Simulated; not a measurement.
# TiO3La, r2SCAN +U: a self-consistent calculation at fixed positions

Program: an electronic-structure code (development build), plane waves with its own PAW datasets. The cell is a known structure type with other elements put in, at an estimated volume. It was generated, and needn't be a real material.

## Input

Lengths are in Å, energies in eV and positions fractional. Keys for the starting density, mixing and convergence are left out.

```yaml
crystal:
  lattice:
    - [3.899019, 0.0, 0.0]
    - [0.0, 3.899019, 0.0]
    - [0.0, 0.0, 3.899019]
  atoms:
    - { symbol: Ti, position: [0.5, 0.5, 0.5] }
    - { symbol: O, position: [0.5, 0.5, 0.0] }
    - { symbol: O, position: [0.0, 0.5, 0.5] }
    - { symbol: O, position: [0.5, 0.0, 0.5] }
    - { symbol: La, position: [0.0, 0.0, 0.0] }
kpoints:
  mp_grid: { grid: [5, 5, 5], shift: [0.5, 0.5, 0.5] }
magnetization:
  spin_polarized: false
scf:
  occupations: { method: fermi_dirac }
  lower_state_search: "off"
hamiltonian:
  pseudopotentials: { kind: paw }
  xc: r2scan
  hubbard:
    projectors: all-electron-ortho-atomic
    sites: [{ species: Ti, l: d, u: 6.97, j: 0.72 }]
basis:
  ecutwfc: 500
```

## Result

- Free energy: -10478.7744 eV per cell, -2095.7549 eV per atom (its zero depends on the PAW datasets)
- Energy extrapolated to zero smearing: -10478.7444 eV per cell
- Valence electrons: 41
- k-points at the start of the run: 10
- Spin: not polarised

Electrons near each atom are the smooth valence density's integral over a sphere (radii in Å: Ti 1.40, O 0.95, La 1.40). The spheres may overlap, only waves up to 11 Å⁻¹ are summed, and the values aren't ionic charges.

| Atom | Electrons |
|---|---|
| Ti 1 | 12.12 |
| O 2 | 5.83 |
| O 3 | 5.83 |
| O 4 | 5.83 |
| La 5 | 8.17 |

Eigenvalues of the Hubbard occupation matrices (for one spin):

- Ti 1 3d: 0.22 0.22 0.22 0.23 0.23

Long-wave Fourier components of the smooth valence density, as its integral over the cell times exp(-iG·r), in electrons:

| h k l | d, Å | Re | Im |
|---|---|---|---|
| 0 0 1 | 3.899 | -7.92 | 0.00 |
| 0 1 0 | 3.899 | -7.92 | 0.00 |
| 1 0 0 | 3.899 | -7.92 | 0.00 |
| 0 1 1 | 2.757 | 5.82 | 0.00 |
| 0 1 -1 | 2.757 | 5.82 | 0.00 |
| 1 0 1 | 2.757 | 5.82 | 0.00 |
| 1 0 -1 | 2.757 | 5.82 | 0.00 |
| 1 1 0 | 2.757 | 5.82 | 0.00 |
| 1 -1 0 | 2.757 | 5.82 | 0.00 |
| 1 1 1 | 2.251 | 7.37 | 0.00 |
| 1 1 -1 | 2.251 | 7.37 | 0.00 |
| 1 -1 1 | 2.251 | 7.37 | 0.00 |
| 1 -1 -1 | 2.251 | 7.37 | 0.00 |
| 0 0 2 | 1.950 | 14.8 | 0.00 |

This state isn't known to be the ground state.
